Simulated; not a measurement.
# Ni10Nd2, PBE: a self-consistent calculation at fixed positions

Program: an electronic-structure code (development build), plane waves with its own PAW datasets. The cell is disordered. It was generated, and needn't be a real material.

## Input

Lengths are in Å, energies in eV and positions fractional. Keys for the starting density, mixing and convergence are left out.

```yaml
crystal:
  lattice:
    - [4.669053, -3.798189, 0.25465]
    - [2.105925, 4.877018, 0.730131]
    - [0.897277, -0.356268, 6.382875]
  atoms:
    - { symbol: Ni, position: [0.62733, 0.949453, 0.750892] }
    - { symbol: Ni, position: [0.727718, 0.647233, 0.993737] }
    - { symbol: Ni, position: [0.446777, 0.221243, 0.936732] }
    - { symbol: Ni, position: [0.724827, 0.573722, 0.646779] }
    - { symbol: Ni, position: [0.848306, 0.229743, 0.307682] }
    - { symbol: Ni, position: [0.982697, 0.089743, 0.861901] }
    - { symbol: Ni, position: [0.48708, 0.302314, 0.279419] }
    - { symbol: Ni, position: [0.308103, 0.039825, 0.624782] }
    - { symbol: Ni, position: [0.090635, 0.97316, 0.186671] }
    - { symbol: Ni, position: [0.678392, 0.782176, 0.322233] }
    - { symbol: Nd, position: [0.183872, 0.586187, 0.958133] }
    - { symbol: Nd, position: [0.185742, 0.575628, 0.460212] }
kpoints:
  mp_grid: { grid: [3, 4, 3], shift: [0.0, 0.0, 0.5] }
magnetization:
  spin_polarized: false
scf:
  occupations: { method: fermi_dirac }
  lower_state_search: "off"
hamiltonian:
  pseudopotentials: { kind: paw }
  xc: pbe
basis:
  ecutwfc: 420
```

## Result

- Free energy: -73053.0036 eV per cell, -6087.7503 eV per atom (its zero depends on the PAW datasets)
- Energy extrapolated to zero smearing: -73052.2701 eV per cell
- Valence electrons: 208
- k-points at the start of the run: 19
- Spin: not polarised

Electrons near each atom are the smooth valence density's integral over a sphere (radii in Å: Ni 1.38, Nd 1.40). The spheres may overlap, only waves up to 11 Å⁻¹ are summed, and the values aren't ionic charges.

| Atom | Electrons |
|---|---|
| Ni 1 | 17.66 |
| Ni 2 | 17.77 |
| Ni 3 | 17.67 |
| Ni 4 | 17.52 |
| Ni 5 | 17.54 |
| Ni 6 | 17.57 |
| Ni 7 | 17.64 |
| Ni 8 | 17.59 |
| Ni 9 | 17.68 |
| Ni 10 | 17.63 |
| Nd 11 | 11.62 |
| Nd 12 | 11.65 |

Long-wave Fourier components of the smooth valence density, as the integral over the cell of the density times exp(-iG·r), in electrons:

| h k l | d, Å | Re | Im |
|---|---|---|---|
| 0 0 1 | 6.220 | 11.2 | -0.63 |
| 1 0 0 | 5.654 | -12.9 | 23.5 |
| 0 1 0 | 5.071 | 21.4 | -6.08 |
| 1 0 1 | 4.768 | 10.2 | -10.8 |
| 1 -1 0 | 4.496 | 32.6 | -20.8 |
| 0 1 1 | 4.377 | -4.29 | 5.72 |
| 1 0 -1 | 3.772 | 4.69 | 8.71 |
| 1 -1 1 | 3.659 | 20.5 | -13.3 |
| 1 -1 -1 | 3.629 | 19.3 | 0.76 |
| 0 1 -1 | 3.597 | 12.8 | -15.9 |
| 1 1 0 | 3.317 | -12.6 | -9.99 |
| 1 1 1 | 3.314 | 18.2 | -16.9 |
| 0 0 2 | 3.110 | -25.9 | 19.5 |
| 1 0 2 | 3.038 | -11.3 | -22.8 |

This state isn't known to be the ground state. Spin polarisation was switched off, and a magnetic state may lie much lower.
